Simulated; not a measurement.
# Ho2Cr2Cl8, PBE: a self-consistent calculation at fixed positions

Program: an electronic-structure code (development build), plane waves with its own PAW datasets. The cell is a known structure type with other elements put in, at an estimated volume. It was generated, and needn't be a real material.

## Input

Lengths are in Å, energies in eV and positions fractional. Keys for the starting density, mixing and convergence are left out.

```yaml
crystal:
  lattice:
    - [-0.507752, 0.0, 6.363149]
    - [6.670322, 0.0, 0.0]
    - [3.081285, 6.892162, 3.181575]
  atoms:
    - { symbol: Ho, position: [0.87901, 0.12901, 0.24198] }
    - { symbol: Ho, position: [0.12099, 0.87099, 0.75802] }
    - { symbol: Cr, position: [0.35628, 0.60628, 0.28744] }
    - { symbol: Cr, position: [0.64372, 0.39372, 0.71256] }
    - { symbol: Cl, position: [0.49157, 0.28591, 0.43614] }
    - { symbol: Cl, position: [0.07229, 0.77795, 0.43614] }
    - { symbol: Cl, position: [0.50843, 0.71409, 0.56386] }
    - { symbol: Cl, position: [0.92771, 0.22205, 0.56386] }
    - { symbol: Cl, position: [0.78732, 0.44772, 0.9203] }
    - { symbol: Cl, position: [0.29238, 0.13198, 0.9203] }
    - { symbol: Cl, position: [0.21268, 0.55228, 0.0797] }
    - { symbol: Cl, position: [0.70762, 0.86802, 0.0797] }
kpoints:
  mp_grid: { grid: [3, 3, 3], shift: [0.0, 0.0, 0.0] }
magnetization:
  spin_polarized: false
scf:
  occupations: { method: fermi_dirac }
  lower_state_search: "off"
hamiltonian:
  pseudopotentials: { kind: paw }
  xc: pbe
basis:
  ecutwfc: 420
```

## Result

- Free energy: -38039.7984 eV per cell, -3169.9832 eV per atom (its zero depends on the PAW datasets)
- Energy extrapolated to zero smearing: -38038.8207 eV per cell
- Valence electrons: 126
- k-points at the start of the run: 10
- Spin: not polarised

Electrons near each atom are the smooth valence density's integral over a sphere (radii in Å: Ho 1.40, Cr 1.40, Cl 1.28). The spheres may overlap, only waves up to 11 Å⁻¹ are summed, and the values aren't ionic charges.

| Atom | Electrons |
|---|---|
| Ho 1 | 18.83 |
| Ho 2 | 18.83 |
| Cr 3 | 13.13 |
| Cr 4 | 13.13 |
| Cl 5 | 6.24 |
| Cl 6 | 6.24 |
| Cl 7 | 6.24 |
| Cl 8 | 6.24 |
| Cl 9 | 6.27 |
| Cl 10 | 6.27 |
| Cl 11 | 6.27 |
| Cl 12 | 6.27 |

Long-wave Fourier components of the smooth valence density, as its integral over the cell times exp(-iG·r), in electrons:

| h k l | d, Å | Re | Im |
|---|---|---|---|
| 0 0 1 | 6.892 | -5.01 | 0.00 |
| 0 1 0 | 5.989 | 1.88 | 0.00 |
| 0 1 1 | 5.989 | -1.88 | 0.00 |
| 1 0 0 | 5.777 | 9.43 | 0.00 |
| 1 0 1 | 5.777 | 9.43 | 0.00 |
| 1 -1 1 | 3.934 | 53.0 | 0.00 |
| 1 -1 -1 | 3.934 | -53.0 | 0.00 |
| 0 1 -1 | 3.780 | 8.09 | 0.00 |
| 0 1 2 | 3.780 | -8.09 | 0.00 |
| 1 0 2 | 3.725 | 1.28 | 0.00 |
| 1 0 -1 | 3.725 | 1.28 | 0.00 |
| 1 1 0 | 3.724 | 50.8 | 0.00 |
| 1 1 2 | 3.724 | -50.8 | 0.00 |
| 0 0 2 | 3.446 | -27.0 | 0.00 |

This state isn't known to be the ground state.
